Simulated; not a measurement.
# Ba2MnTeO6, r2SCAN: a self-consistent calculation at fixed positions

Program: an electronic-structure code (development build), plane waves with its own PAW datasets. The cell is a slab in vacuum. It was generated, and needn't be a real material.

## Input

Lengths are in Å, energies in eV and positions fractional. Keys for the starting density, mixing and convergence are left out.

```yaml
crystal:
  lattice:
    - [5.81989, 0.0, 0.0]
    - [2.885305, 5.020914, 0.0]
    - [0.0, 0.0, 20.60013952]
  atoms:
    - { symbol: Ba, position: [0.358563, 0.396071, 0.461707], spin: 0.0 }
    - { symbol: Ba, position: [0.059738, 0.05786, 0.58022935], spin: 0.0 }
    - { symbol: Mn, position: [0.026601, 0.051546, 0.41261857], spin: 4.5 }
    - { symbol: Te, position: [0.695871, 0.716581, 0.52072759], spin: 0.0 }
    - { symbol: O, position: [0.514935, 0.549728, 0.58738144], spin: 0.0 }
    - { symbol: O, position: [0.85565, 0.424508, 0.47297637], spin: 0.0 }
    - { symbol: O, position: [0.874285, 0.839262, 0.47470985], spin: 0.0 }
    - { symbol: O, position: [0.561736, 0.001662, 0.57495917], spin: 0.0 }
    - { symbol: O, position: [0.397893, 0.865685, 0.48099899], spin: 0.0 }
    - { symbol: O, position: [0.063362, 0.565429, 0.58309018], spin: 0.0 }
kpoints:
  mp_grid: { grid: [4, 4, 1], shift: [0.5, 0.0, 0.0] }
magnetization:
  spin_polarized: true
scf:
  occupations: { method: fermi_dirac }
hamiltonian:
  pseudopotentials: { kind: paw }
  xc: r2scan
efield:
  axis: 3
  dipole_correction: true
  amplitude: -0.261
basis:
  ecutwfc: 500
```

## Result

- Free energy: -26236.9408 eV per cell, -2623.6941 eV per atom (its zero depends on the PAW datasets)
- Energy extrapolated to zero smearing: -26236.9184 eV per cell
- Valence electrons: 87
- k-points at the start of the run: 8
- Spin: collinear
- Total spin moment of the cell: about 5.0 μB

Electrons near each atom are the smooth valence density's integral over a sphere (radii in Å: Ba 1.40, Mn 1.40, Te 1.40, O 0.95). The spheres may overlap, only waves up to 11 Å⁻¹ are summed, and the values aren't ionic charges. The spin moments are the program's own, from other spheres that don't overlap.

| Atom | Electrons | Spin moment, μB |
|---|---|---|
| Ba 1 | 7.33 | 0.02 |
| Ba 2 | 7.35 | 0.00 |
| Mn 3 | 13.69 | 4.37 |
| Te 4 | 16.19 | 0.01 |
| O 5 | 5.46 | -0.39 |
| O 6 | 5.88 | 0.06 |
| O 7 | 5.87 | 0.07 |
| O 8 | 5.75 | -0.08 |
| O 9 | 5.95 | 0.05 |
| O 10 | 5.46 | -0.45 |

Long-wave Fourier components of the smooth valence density, as the integral over the cell of the density times exp(-iG·r), in electrons:

| h k l | d, Å | Re | Im |
|---|---|---|---|
| 0 0 1 | 20.600 | -79.5 | 2.99 |
| 0 0 2 | 10.300 | 59.8 | -4.72 |
| 0 0 3 | 6.867 | -34.2 | 4.36 |
| 0 0 4 | 5.150 | 10.3 | -1.87 |
| 1 0 0 | 5.046 | 7.58 | 7.88 |
| 1 1 0 | 5.025 | -1.23 | -12.0 |
| 0 1 0 | 5.021 | 7.24 | 12.3 |
| 1 0 1 | 4.901 | -7.56 | -15.1 |
| 1 0 -1 | 4.901 | -3.92 | -1.62 |
| 1 1 1 | 4.881 | 1.56 | 4.85 |
| 1 1 -1 | 4.881 | 4.44 | 17.2 |
| 0 1 1 | 4.878 | -10.4 | -18.0 |
| 0 1 -1 | 4.878 | -1.12 | -6.94 |
| 1 0 2 | 4.532 | 4.40 | 21.1 |

This state isn't known to be the ground state.
